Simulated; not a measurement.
# Cl8Zn4, a composed functional: a self-consistent calculation at fixed positions

Program: an electronic-structure code (development build), plane waves with its own PAW datasets. The cell is disordered. It was generated, and needn't be a real material.

## Input

Lengths are in Å, energies in eV and positions fractional. Keys for the starting density, mixing and convergence are left out.

```yaml
crystal:
  lattice:
    - [6.805031, 0.314781, -0.277985]
    - [-0.097611, 6.655627, -0.227432]
    - [1.646602, -1.27103, 6.897968]
  atoms:
    - { symbol: Cl, position: [0.406869, 0.936298, 0.718882] }
    - { symbol: Cl, position: [0.025252, 0.854608, 0.552373] }
    - { symbol: Cl, position: [0.292996, 0.259569, 0.546195] }
    - { symbol: Cl, position: [0.010112, 0.688249, 0.895302] }
    - { symbol: Zn, position: [0.493771, 0.539361, 0.835499] }
    - { symbol: Zn, position: [0.796678, 0.51477, 0.232486] }
    - { symbol: Zn, position: [0.140705, 0.030558, 0.192843] }
    - { symbol: Zn, position: [0.262511, 0.504171, 0.246418] }
    - { symbol: Cl, position: [0.822316, 0.268239, 0.540116] }
    - { symbol: Cl, position: [0.610186, 0.952605, 0.332686] }
    - { symbol: Cl, position: [0.585292, 0.164642, 0.025543] }
    - { symbol: Cl, position: [0.004694, 0.202141, 0.873546] }
kpoints:
  mp_grid: { grid: [3, 3, 3], shift: [0.5, 0.5, 0.0] }
magnetization:
  spin_polarized: false
scf:
  occupations: { method: fermi_dirac }
  lower_state_search: "off"
hamiltonian:
  pseudopotentials: { kind: paw }
  xc:
    exchange: { pbe: { weight: 1.0, kappa: 1.155, mu: 0.1142 } }
    correlation: pbe
basis:
  ecutwfc: 420
```

## Result

- Free energy: -21534.9301 eV per cell, -1794.5775 eV per atom (its zero depends on the PAW datasets)
- Energy extrapolated to zero smearing: -21534.7782 eV per cell
- Valence electrons: 104
- k-points at the start of the run: 14
- Spin: not polarised

Electrons near each atom are the smooth valence density's integral over a sphere (radii in Å: Cl 1.28, Zn 1.40). The spheres may overlap, only waves up to 11 Å⁻¹ are summed, and the values aren't ionic charges.

| Atom | Electrons |
|---|---|
| Cl 1 | 5.97 |
| Cl 2 | 5.97 |
| Cl 3 | 6.00 |
| Cl 4 | 6.00 |
| Zn 5 | 10.55 |
| Zn 6 | 10.54 |
| Zn 7 | 10.49 |
| Zn 8 | 10.65 |
| Cl 9 | 6.00 |
| Cl 10 | 5.97 |
| Cl 11 | 5.97 |
| Cl 12 | 5.98 |

Long-wave Fourier components of the smooth valence density, as its integral over the cell times exp(-iG·r), in electrons:

| h k l | d, Å | Re | Im |
|---|---|---|---|
| 0 0 1 | 6.909 | 4.13 | -9.31 |
| 1 0 0 | 6.687 | 2.63 | -7.51 |
| 0 1 0 | 6.490 | -4.77 | -6.59 |
| 0 1 -1 | 5.362 | -4.53 | -1.51 |
| 1 0 1 | 5.346 | -2.21 | -7.51 |
| 1 1 0 | 4.840 | 6.93 | -4.63 |
| 1 -1 0 | 4.494 | 5.12 | -5.97 |
| 1 0 -1 | 4.400 | -1.72 | 7.83 |
| 1 -1 1 | 4.375 | -0.80 | -1.15 |
| 0 1 1 | 4.280 | -8.03 | 4.37 |
| 1 1 -1 | 4.014 | 4.97 | -10.1 |
| 1 1 1 | 3.916 | 5.88 | 6.43 |
| 0 0 2 | 3.454 | -19.0 | 1.69 |
| 0 1 -2 | 3.376 | 18.6 | 1.44 |

This state isn't known to be the ground state.
